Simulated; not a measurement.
# PtF6Ni, BLYP: a self-consistent calculation at fixed positions

Program: an electronic-structure code (development build), plane waves with its own PAW datasets. The cell is a known structure type with other elements put in, then strained and with its atoms displaced. It was generated, and needn't be a real material.

## Input

Lengths are in Å, energies in eV and positions fractional. Keys for the starting density, mixing and convergence are left out.

```yaml
crystal:
  lattice:
    - [5.102966, 0.037976, 0.009591]
    - [-2.518595, 4.227028, 0.005339]
    - [-2.531502, 1.407354, 4.728204]
  atoms:
    - { symbol: Pt, position: [0.001938, 0.996642, 0.0009] }
    - { symbol: F, position: [0.24103, 0.091028, 0.789399] }
    - { symbol: F, position: [0.901959, 0.363117, 0.785575] }
    - { symbol: F, position: [0.649553, 0.75697, 0.792482] }
    - { symbol: F, position: [0.757677, 0.90728, 0.211146] }
    - { symbol: F, position: [0.096174, 0.634653, 0.215841] }
    - { symbol: F, position: [0.354039, 0.239851, 0.201058] }
    - { symbol: Ni, position: [0.504042, 0.500994, 0.511008] }
kpoints:
  mp_grid: { grid: [4, 5, 4], shift: [0.0, 0.5, 0.0] }
magnetization:
  spin_polarized: false
scf:
  occupations: { method: fermi_dirac, width: 0.0762 }
  lower_state_search: "off"
hamiltonian:
  pseudopotentials: { kind: paw }
  xc: blyp
basis:
  ecutwfc: 420
```

## Result

- Free energy: -23254.4479 eV per cell, -2906.8060 eV per atom (its zero depends on the PAW datasets)
- Energy extrapolated to zero smearing: -23254.3454 eV per cell
- Valence electrons: 78
- k-points at the start of the run: 42
- Spin: not polarised

Electrons near each atom are the smooth valence density's integral over a sphere (radii in Å: Pt 1.40, F 0.96, Ni 1.38). The spheres may overlap, only waves up to 11 Å⁻¹ are summed, and the values aren't ionic charges.

| Atom | Electrons |
|---|---|
| Pt 1 | 19.08 |
| F 2 | 6.80 |
| F 3 | 6.79 |
| F 4 | 6.85 |
| F 5 | 6.77 |
| F 6 | 6.81 |
| F 7 | 6.84 |
| Ni 8 | 17.01 |

Long-wave Fourier components of the smooth valence density, as its integral over the cell times exp(-iG·r), in electrons:

| h k l | d, Å | Re | Im |
|---|---|---|---|
| 0 0 1 | 4.730 | 7.91 | 1.05 |
| 1 0 0 | 4.212 | 1.49 | 0.38 |
| 1 -1 -1 | 4.153 | 0.71 | -1.53 |
| 0 1 0 | 4.062 | 0.86 | 0.37 |
| 1 0 -1 | 3.732 | 31.4 | 0.35 |
| 1 -1 0 | 3.706 | 31.4 | -0.87 |
| 0 1 1 | 3.651 | 31.2 | -1.20 |
| 1 0 1 | 2.770 | 19.2 | -1.48 |
| 1 -1 -2 | 2.747 | 20.3 | 1.58 |
| 0 1 -1 | 2.716 | 20.0 | 0.84 |
| 2 -1 -1 | 2.551 | 7.57 | -0.11 |
| 1 1 0 | 2.491 | 7.09 | -0.36 |
| 1 -2 -1 | 2.459 | 7.42 | 0.55 |
| 1 0 -2 | 2.379 | -4.38 | -1.92 |

This state isn't known to be the ground state.
